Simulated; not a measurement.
# Y7Te7Re3Cl3, r2SCAN: a self-consistent calculation at fixed positions

Program: an electronic-structure code (development build), plane waves with its own PAW datasets. The cell is a stack of two films. It was generated, and needn't be a real material.

## Input

Lengths are in Å, energies in eV and positions fractional. Keys for the starting density, mixing and convergence are left out.

```yaml
crystal:
  lattice:
    - [4.24842, 0.002822, -0.028503]
    - [2.126654, 3.629604, 0.000444]
    - [-0.244898, 0.145794, 37.141323]
  atoms:
    - { symbol: "Y", position: [0.118578, 0.807054, 0.07325] }
    - { symbol: "Y", position: [0.50192, 0.01512, 0.175572] }
    - { symbol: "Y", position: [0.854726, 0.407581, 0.275557] }
    - { symbol: "Y", position: [0.116692, 0.773382, 0.375838] }
    - { symbol: "Y", position: [0.438022, 0.095887, 0.470327] }
    - { symbol: "Y", position: [0.820467, 0.416895, 0.570132] }
    - { symbol: "Y", position: [0.136211, 0.761972, 0.675638] }
    - { symbol: Te, position: [0.470609, 0.094739, 0.029974] }
    - { symbol: Te, position: [0.823581, 0.363548, 0.127291] }
    - { symbol: Te, position: [0.157242, 0.781698, 0.222675] }
    - { symbol: Te, position: [0.462685, 0.0817, 0.328531] }
    - { symbol: Te, position: [0.842027, 0.465552, 0.42918] }
    - { symbol: Te, position: [0.193452, 0.637767, 0.523516] }
    - { symbol: Te, position: [0.534319, 0.971361, 0.632423] }
    - { symbol: Re, position: [0.832292, 0.195841, 0.782908] }
    - { symbol: Re, position: [0.157412, 0.478172, 0.869855] }
    - { symbol: Re, position: [0.554858, 0.836688, 0.968766] }
    - { symbol: Cl, position: [0.164746, 0.461471, 0.737063] }
    - { symbol: Cl, position: [0.510798, 0.782116, 0.833466] }
    - { symbol: Cl, position: [0.863259, 0.245105, 0.923036] }
kpoints:
  mp_grid: { grid: [5, 5, 1], shift: [0.0, 0.0, 0.5] }
magnetization:
  spin_polarized: false
scf:
  occupations: { method: fermi_dirac }
  lower_state_search: "off"
hamiltonian:
  pseudopotentials: { kind: paw }
  xc: r2scan
basis:
  ecutwfc: 500
```

## Result

- Free energy: -111874.6964 eV per cell, -5593.7348 eV per atom (its zero depends on the PAW datasets)
- Energy extrapolated to zero smearing: -111874.2941 eV per cell
- Valence electrons: 255
- k-points at the start of the run: 13
- Spin: not polarised

Electrons near each atom are the smooth valence density's integral over a sphere (radii in Å: Y 1.40, Te 1.40, Re 1.40, Cl 1.28). The spheres may overlap, only waves up to 11 Å⁻¹ are summed, and the values aren't ionic charges.

| Atom | Electrons |
|---|---|
| Y 1 | 8.94 |
| Y 2 | 8.94 |
| Y 3 | 8.83 |
| Y 4 | 8.89 |
| Y 5 | 9.05 |
| Y 6 | 8.87 |
| Y 7 | 8.94 |
| Te 8 | 14.41 |
| Te 9 | 14.35 |
| Te 10 | 14.36 |
| Te 11 | 14.34 |
| Te 12 | 14.44 |
| Te 13 | 14.38 |
| Te 14 | 14.35 |
| Re 15 | 13.01 |
| Re 16 | 13.03 |
| Re 17 | 13.21 |
| Cl 18 | 6.20 |
| Cl 19 | 6.12 |
| Cl 20 | 6.11 |

Long-wave Fourier components of the smooth valence density, as its integral over the cell times exp(-iG·r), in electrons:

| h k l | d, Å | Re | Im |
|---|---|---|---|
| 0 0 1 | 37.138 | -2.25 | -12.9 |
| 0 0 2 | 18.569 | 7.58 | -0.95 |
| 0 0 3 | 12.379 | -4.95 | -1.28 |
| 0 0 4 | 9.284 | -2.64 | -3.61 |
| 0 0 5 | 7.428 | 7.63 | -8.41 |
| 0 0 6 | 6.190 | 11.4 | 3.82 |
| 0 0 7 | 5.305 | -7.55 | -1.65 |
| 0 0 8 | 4.642 | 4.02 | -8.61 |
| 0 0 9 | 4.126 | 22.8 | 17.5 |
| 0 0 10 | 3.714 | -23.4 | -14.5 |
| 1 1 0 | 3.668 | -18.0 | -3.22 |
| 1 0 0 | 3.664 | -1.72 | -4.15 |
| 1 1 -1 | 3.653 | 9.02 | -5.77 |
| 1 0 -1 | 3.652 | -7.94 | 4.26 |

This state isn't known to be the ground state.
